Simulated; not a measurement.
# O2FeNa, a composed functional: a self-consistent calculation at fixed positions

Program: an electronic-structure code (development build), plane waves with its own PAW datasets. The cell is a known structure type with other elements put in, at an estimated volume. It was generated, and needn't be a real material.

## Input

Lengths are in Å, energies in eV and positions fractional. Keys for the starting density, mixing and convergence are left out.

```yaml
crystal:
  lattice:
    - [0.0, 2.855142, 0.0]
    - [2.660473, -1.427571, 0.0]
    - [-0.706138, 1.427571, -5.227106]
  atoms:
    - { symbol: O, position: [0.278, 0.761, 0.205] }
    - { symbol: O, position: [0.722, 0.239, 0.795] }
    - { symbol: Fe, position: [0.0, 0.0, 0.0], spin: 4.0 }
    - { symbol: Na, position: [0.5, 0.5, 0.5] }
kpoints:
  mp_grid: { grid: [7, 7, 4], shift: [0, 0, 0] }
magnetization:
  spin_polarized: true
scf:
  occupations: { method: gaussian, width: 0.0834 }
hamiltonian:
  pseudopotentials: { kind: paw }
  xc: { exchange: pbe, correlation: pbe, exx: { coeff: 0.051 } }
basis:
  ecutwfc: 420
```

## Result

- Free energy: -7101.9119 eV per cell, -1775.4780 eV per atom (its zero depends on the PAW datasets)
- Energy extrapolated to zero smearing: -7101.9104 eV per cell
- Valence electrons: 37
- k-points at the start of the run: 99
- Spin: collinear
- Total spin moment of the cell: about 4.7 μB

Electrons near each atom are the smooth valence density's integral over a sphere (radii in Å: O 0.95, Fe 1.40, Na 1.40). The spheres may overlap, only waves up to 11 Å⁻¹ are summed, and the values aren't ionic charges. The spin moments are the program's own, from other spheres that don't overlap.

| Atom | Electrons | Spin moment, μB |
|---|---|---|
| O 1 | 5.75 | 0.31 |
| O 2 | 5.75 | 0.31 |
| Fe 3 | 16.11 | 3.66 |
| Na 4 | 8.67 | 0.01 |

Long-wave Fourier components of the smooth valence density, as the integral over the cell of the density times exp(-iG·r), in electrons:

| h k l | d, Å | Re | Im |
|---|---|---|---|
| 0 0 1 | 5.227 | 9.05 | 0.00 |
| 0 1 0 | 2.636 | 4.65 | 0.00 |
| 0 0 2 | 2.614 | 9.66 | 0.00 |
| 0 1 -1 | 2.492 | 8.77 | 0.00 |
| 1 0 0 | 2.477 | 2.47 | 0.00 |
| 1 -1 1 | 2.477 | 2.47 | 0.00 |
| 1 0 1 | 2.407 | 8.23 | 0.00 |
| 1 -1 0 | 2.407 | 8.23 | 0.00 |
| 0 1 1 | 2.237 | 21.9 | 0.00 |
| 1 0 -1 | 2.102 | 20.1 | 0.00 |
| 1 -1 2 | 2.102 | 20.1 | 0.00 |
| 0 1 -2 | 1.994 | -0.53 | 0.00 |
| 1 0 2 | 1.978 | 0.75 | 0.00 |
| 1 -1 -1 | 1.978 | 0.75 | 0.00 |

This state isn't known to be the ground state. A hybrid can settle in a wrong state on a partly filled d or f shell, so these values are doubtful.
